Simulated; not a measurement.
# Sn2Cd2S8Li4, a composed functional: a self-consistent calculation at fixed positions

Program: an electronic-structure code (development build), plane waves with its own PAW datasets. The cell is strained, with displaced atoms. It was generated, and needn't be a real material.

## Input

Lengths are in Å, energies in eV and positions fractional. Keys for the starting density, mixing and convergence are left out.

```yaml
crystal:
  lattice:
    - [7.910359, -0.095159, -0.131254]
    - [-0.083352, 6.707509, 0.195837]
    - [-0.107053, 0.182353, 6.305628]
  atoms:
    - { symbol: Sn, position: [0.491882, 0.162484, 0.808349] }
    - { symbol: Sn, position: [0.029238, 0.848961, 0.307924] }
    - { symbol: Cd, position: [0.504905, 0.845807, 0.319976] }
    - { symbol: Cd, position: [0.003326, 0.128032, 0.799546] }
    - { symbol: S, position: [0.49083, 0.183344, 0.187728] }
    - { symbol: S, position: [0.010135, 0.818158, 0.687843] }
    - { symbol: S, position: [0.514661, 0.834699, 0.704518] }
    - { symbol: S, position: [0.985118, 0.157148, 0.202106] }
    - { symbol: S, position: [0.24104, 0.310433, 0.677635] }
    - { symbol: S, position: [0.243433, 0.66613, 0.205927] }
    - { symbol: S, position: [0.765216, 0.336875, 0.687096] }
    - { symbol: S, position: [0.75938, 0.684552, 0.21213] }
    - { symbol: Li, position: [0.250511, 0.34178, 0.285919] }
    - { symbol: Li, position: [0.264423, 0.651064, 0.799192] }
    - { symbol: Li, position: [0.789117, 0.340052, 0.295351] }
    - { symbol: Li, position: [0.746325, 0.658524, 0.813424] }
kpoints:
  mp_grid: { grid: [3, 3, 3], shift: [0.5, 0.5, 0.0] }
magnetization:
  spin_polarized: false
scf:
  occupations: { method: fermi_dirac }
  lower_state_search: "off"
hamiltonian:
  pseudopotentials: { kind: paw }
  xc: { exchange: { slater: 0.24, pbe: 0.76 }, correlation: pbesol }
basis:
  ecutwfc: 420
```

## Result

- Free energy: -36375.9671 eV per cell, -2273.4979 eV per atom (its zero depends on the PAW datasets)
- Energy extrapolated to zero smearing: -36375.9671 eV per cell
- Valence electrons: 128
- k-points at the start of the run: 14
- Spin: not polarised

Electrons near each atom are the smooth valence density's integral over a sphere (radii in Å: Sn 1.40, Cd 1.40, S 1.32, Li 1.40). The spheres may overlap, only waves up to 11 Å⁻¹ are summed, and the values aren't ionic charges.

| Atom | Electrons |
|---|---|
| Sn 1 | 12.41 |
| Sn 2 | 12.68 |
| Cd 3 | 18.97 |
| Cd 4 | 19.09 |
| S 5 | 5.43 |
| S 6 | 5.53 |
| S 7 | 5.47 |
| S 8 | 5.59 |
| S 9 | 5.47 |
| S 10 | 5.50 |
| S 11 | 5.33 |
| S 12 | 5.39 |
| Li 13 | 3.10 |
| Li 14 | 2.86 |
| Li 15 | 3.08 |
| Li 16 | 2.99 |

Long-wave Fourier components of the smooth valence density, as the integral over the cell of the density times exp(-iG·r), in electrons:

| h k l | d, Å | Re | Im |
|---|---|---|---|
| 1 0 0 | 7.905 | 1.52 | -2.40 |
| 0 1 0 | 6.698 | 31.0 | 1.46 |
| 0 0 1 | 6.295 | -3.17 | 0.14 |
| 1 -1 0 | 5.169 | 2.55 | 7.02 |
| 1 1 0 | 5.053 | 2.03 | -9.59 |
| 1 0 -1 | 5.004 | 3.95 | -9.89 |
| 1 0 1 | 4.848 | 2.80 | 10.6 |
| 0 1 1 | 4.725 | 33.0 | -11.6 |
| 0 1 -1 | 4.461 | -32.9 | -15.3 |
| 1 -1 -1 | 4.130 | 2.45 | -11.6 |
| 1 1 1 | 3.985 | 2.80 | 8.91 |
| 2 0 0 | 3.953 | 41.4 | -2.42 |
| 1 1 -1 | 3.898 | 2.94 | -3.05 |
| 1 -1 1 | 3.872 | 5.13 | 7.05 |

This state isn't known to be the ground state.
